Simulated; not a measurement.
# Ru2C2S6, r2SCAN: a self-consistent calculation at fixed positions

Program: an electronic-structure code (development build), plane waves with its own PAW datasets. The cell is a known structure type with other elements put in, at an estimated volume. It was generated, and needn't be a real material.

## Input

Lengths are in Å, energies in eV and positions fractional. Keys for the starting density, mixing and convergence are left out.

```yaml
crystal:
  lattice:
    - [5.8419272, 0.0, 0.0]
    - [-2.9209641, 5.05925875, 0.0]
    - [-2.9209641, 1.68641557, 6.22191822]
  atoms:
    - { symbol: Ru, position: [0.0, 0.0, 0.0] }
    - { symbol: Ru, position: [0.5, 0.5, 0.5] }
    - { symbol: C, position: [0.25, 0.75, 0.75] }
    - { symbol: C, position: [0.75, 0.25, 0.25] }
    - { symbol: S, position: [0.9701, 0.4701, 0.75] }
    - { symbol: S, position: [0.5299, 0.75, 0.75] }
    - { symbol: S, position: [0.25, 0.0299, 0.75] }
    - { symbol: S, position: [0.0299, 0.5299, 0.25] }
    - { symbol: S, position: [0.4701, 0.25, 0.25] }
    - { symbol: S, position: [0.75, 0.9701, 0.25] }
kpoints:
  mp_grid: { grid: [4, 4, 3], shift: [0.5, 0.5, 0.5] }
magnetization:
  spin_polarized: false
scf:
  occupations: { method: fermi_dirac }
  lower_state_search: "off"
hamiltonian:
  pseudopotentials: { kind: paw }
  xc: r2scan
basis:
  ecutwfc: 500
```

## Result

- Free energy: -17716.6513 eV per cell, -1771.6651 eV per atom (its zero depends on the PAW datasets)
- Energy extrapolated to zero smearing: -17716.6391 eV per cell
- Valence electrons: 76
- k-points at the start of the run: 16
- Spin: not polarised

Electrons near each atom are the smooth valence density's integral over a sphere (radii in Å: Ru 1.40, C 1.06, S 1.32). The spheres may overlap, only waves up to 11 Å⁻¹ are summed, and the values aren't ionic charges.

| Atom | Electrons |
|---|---|
| Ru 1 | 14.72 |
| Ru 2 | 14.72 |
| C 3 | 4.61 |
| C 4 | 4.61 |
| S 5 | 5.70 |
| S 6 | 5.70 |
| S 7 | 5.70 |
| S 8 | 5.70 |
| S 9 | 5.70 |
| S 10 | 5.70 |

Long-wave Fourier components of the smooth valence density, as its integral over the cell times exp(-iG·r), in electrons:

| h k l | d, Å | Re | Im |
|---|---|---|---|
| 0 1 1 | 4.448 | 13.8 | 0.00 |
| 1 -1 0 | 4.448 | 13.8 | 0.00 |
| 1 0 -1 | 4.448 | 13.8 | 0.00 |
| 1 0 1 | 3.430 | 30.3 | 0.00 |
| 1 -1 -2 | 3.430 | 30.3 | 0.00 |
| 0 1 -1 | 3.430 | 30.3 | 0.00 |
| 0 0 2 | 3.111 | -0.91 | 0.00 |
| 2 -1 -1 | 2.921 | 16.8 | 0.00 |
| 1 1 0 | 2.921 | 16.8 | 0.00 |
| 1 -2 -1 | 2.921 | 16.8 | 0.00 |
| 2 -1 0 | 2.644 | -9.27 | 0.00 |
| 1 1 1 | 2.644 | 9.27 | 0.00 |
| 2 -1 -2 | 2.644 | 9.27 | 0.00 |
| 1 1 -1 | 2.644 | -9.27 | 0.00 |

This state isn't known to be the ground state.
